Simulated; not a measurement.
# Nb2B2O8, a composed functional: a self-consistent calculation at fixed positions

Program: an electronic-structure code (development build), plane waves with its own PAW datasets. The cell is strained, with displaced atoms. It was generated, and needn't be a real material.

## Input

Lengths are in Å, energies in eV and positions fractional. Keys for the starting density, mixing and convergence are left out.

```yaml
crystal:
  lattice:
    - [-3.269639, 3.276038, 2.755087]
    - [3.269767, -3.266017, 2.74386]
    - [3.206678, 3.203056, -2.743715]
  atoms:
    - { symbol: Nb, position: [0.882357, 0.129315, 0.744044] }
    - { symbol: Nb, position: [0.103253, 0.867699, 0.254897] }
    - { symbol: B, position: [0.645192, 0.376407, 0.245917] }
    - { symbol: B, position: [0.386604, 0.628209, 0.761888] }
    - { symbol: O, position: [0.256781, 0.188724, 0.05877] }
    - { symbol: O, position: [0.218206, 0.64986, 0.92462] }
    - { symbol: O, position: [0.642033, 0.219927, 0.430756] }
    - { symbol: O, position: [0.207099, 0.273397, 0.567721] }
    - { symbol: O, position: [0.729096, 0.798886, 0.917801] }
    - { symbol: O, position: [0.798902, 0.757359, 0.444953] }
    - { symbol: O, position: [0.370904, 0.796402, 0.563384] }
    - { symbol: O, position: [0.802056, 0.381818, 0.081004] }
kpoints:
  mp_grid: { grid: [4, 4, 4], shift: [0.0, 0.5, 0.5] }
magnetization:
  spin_polarized: false
scf:
  occupations: { method: fermi_dirac }
  lower_state_search: "off"
hamiltonian:
  pseudopotentials: { kind: paw }
  xc:
    exchange: { pbe: { weight: 1.0, kappa: 0.636, mu: 0.2034 } }
    correlation: { pbe: { weight: 1.0, beta: 0.0417 } }
basis:
  ecutwfc: 420
```

## Result

- Free energy: -13954.5103 eV per cell, -1162.8759 eV per atom (its zero depends on the PAW datasets)
- Energy extrapolated to zero smearing: -13954.5103 eV per cell
- Valence electrons: 80
- k-points at the start of the run: 32
- Spin: not polarised

Electrons near each atom are the smooth valence density's integral over a sphere (radii in Å: Nb 1.40, B 1.15, O 0.95). The spheres may overlap, only waves up to 11 Å⁻¹ are summed, and the values aren't ionic charges.

| Atom | Electrons |
|---|---|
| Nb 1 | 11.56 |
| Nb 2 | 11.45 |
| B 3 | 4.62 |
| B 4 | 4.84 |
| O 5 | 5.74 |
| O 6 | 5.83 |
| O 7 | 5.82 |
| O 8 | 5.83 |
| O 9 | 5.87 |
| O 10 | 5.81 |
| O 11 | 5.77 |
| O 12 | 5.94 |

Long-wave Fourier components of the smooth valence density, as the integral over the cell of the density times exp(-iG·r), in electrons:

| h k l | d, Å | Re | Im |
|---|---|---|---|
| 1 -1 0 | 4.625 | 1.59 | 0.47 |
| 0 0 1 | 4.536 | -1.07 | 0.78 |
| 1 0 0 | 4.200 | 8.89 | 0.79 |
| 0 1 0 | 4.192 | 8.00 | 0.91 |
| 1 0 -1 | 4.191 | 5.90 | 0.27 |
| 0 1 -1 | 4.185 | -7.41 | -0.01 |
| 1 -1 1 | 3.239 | -23.4 | -0.12 |
| 1 -1 -1 | 3.238 | 22.8 | -1.53 |
| 1 1 -1 | 2.749 | -1.29 | -0.97 |
| 2 -1 0 | 2.582 | 4.58 | -0.98 |
| 2 -1 -1 | 2.580 | 0.21 | 0.49 |
| 1 -2 0 | 2.577 | 5.61 | 0.12 |
| 1 -2 1 | 2.575 | 1.39 | 0.16 |
| 1 0 1 | 2.551 | 3.36 | -1.61 |

This state isn't known to be the ground state.
